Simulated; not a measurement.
# Rh3Bi, ωPBEh: a self-consistent calculation at fixed positions

Program: an electronic-structure code (development build), plane waves with its own PAW datasets. The cell is a known structure type with other elements put in, then strained and with its atoms displaced. It was generated, and needn't be a real material.

## Input

Lengths are in Å, energies in eV and positions fractional. Keys for the starting density, mixing and convergence are left out.

```yaml
crystal:
  lattice:
    - [4.047517, 0.000795, -0.043898]
    - [0.000795, 4.169807, -0.011169]
    - [-0.043898, -0.011169, 4.253764]
  atoms:
    - { symbol: Rh, position: [0.974903, 0.480053, 0.507078] }
    - { symbol: Rh, position: [0.542986, 0.014998, 0.488488] }
    - { symbol: Rh, position: [0.488815, 0.527743, 0.985234] }
    - { symbol: Bi, position: [0.008325, 0.029579, 0.04478] }
kpoints:
  mp_grid: { grid: [3, 3, 3], shift: [0, 0, 0] }
magnetization:
  spin_polarized: false
scf:
  occupations: { method: fermi_dirac, width: 0.0559 }
hamiltonian:
  pseudopotentials: { kind: paw }
  xc: wpbeh
basis:
  ecutwfc: 420
```

## Result

The hybrid ran on the mesh above. Its free energy and density were then corrected to a 5×4×4 mesh, by adding the change that a PBE run showed between the two meshes.

- Free energy: -31595.1172 eV per cell, -7898.7793 eV per atom (its zero depends on the PAW datasets)
- Valence electrons: 66
- k-points at the start of the run: 14
- Spin: not polarised

Electrons near each atom are the smooth valence density's integral over a sphere (radii in Å: Rh 1.40, Bi 1.40). The spheres may overlap, only waves up to 11 Å⁻¹ are summed, and the values aren't ionic charges.

| Atom | Electrons |
|---|---|
| Rh 1 | 16.16 |
| Rh 2 | 16.17 |
| Rh 3 | 16.11 |
| Bi 4 | 12.86 |

Long-wave Fourier components of the smooth valence density, as its integral over the cell times exp(-iG·r), in electrons:

| h k l | d, Å | Re | Im |
|---|---|---|---|
| 0 0 1 | 4.253 | -3.29 | -2.07 |
| 0 1 0 | 4.170 | -2.83 | -2.53 |
| 1 0 0 | 4.047 | -2.56 | 4.10 |
| 0 1 -1 | 2.985 | -2.52 | 7.16 |
| 0 1 1 | 2.970 | -3.70 | -1.52 |
| 1 0 -1 | 2.963 | -3.47 | -3.73 |
| 1 1 0 | 2.905 | -2.00 | -2.07 |
| 1 -1 0 | 2.904 | -3.05 | 5.04 |
| 1 0 1 | 2.901 | -3.24 | -7.40 |
| 1 1 -1 | 2.420 | 30.4 | -2.31 |
| 1 -1 -1 | 2.411 | 30.8 | 2.21 |
| 1 -1 1 | 2.385 | 30.7 | 0.97 |
| 1 1 1 | 2.378 | 29.8 | -3.40 |
| 0 0 2 | 2.127 | 25.8 | -0.81 |

This state isn't known to be the ground state.
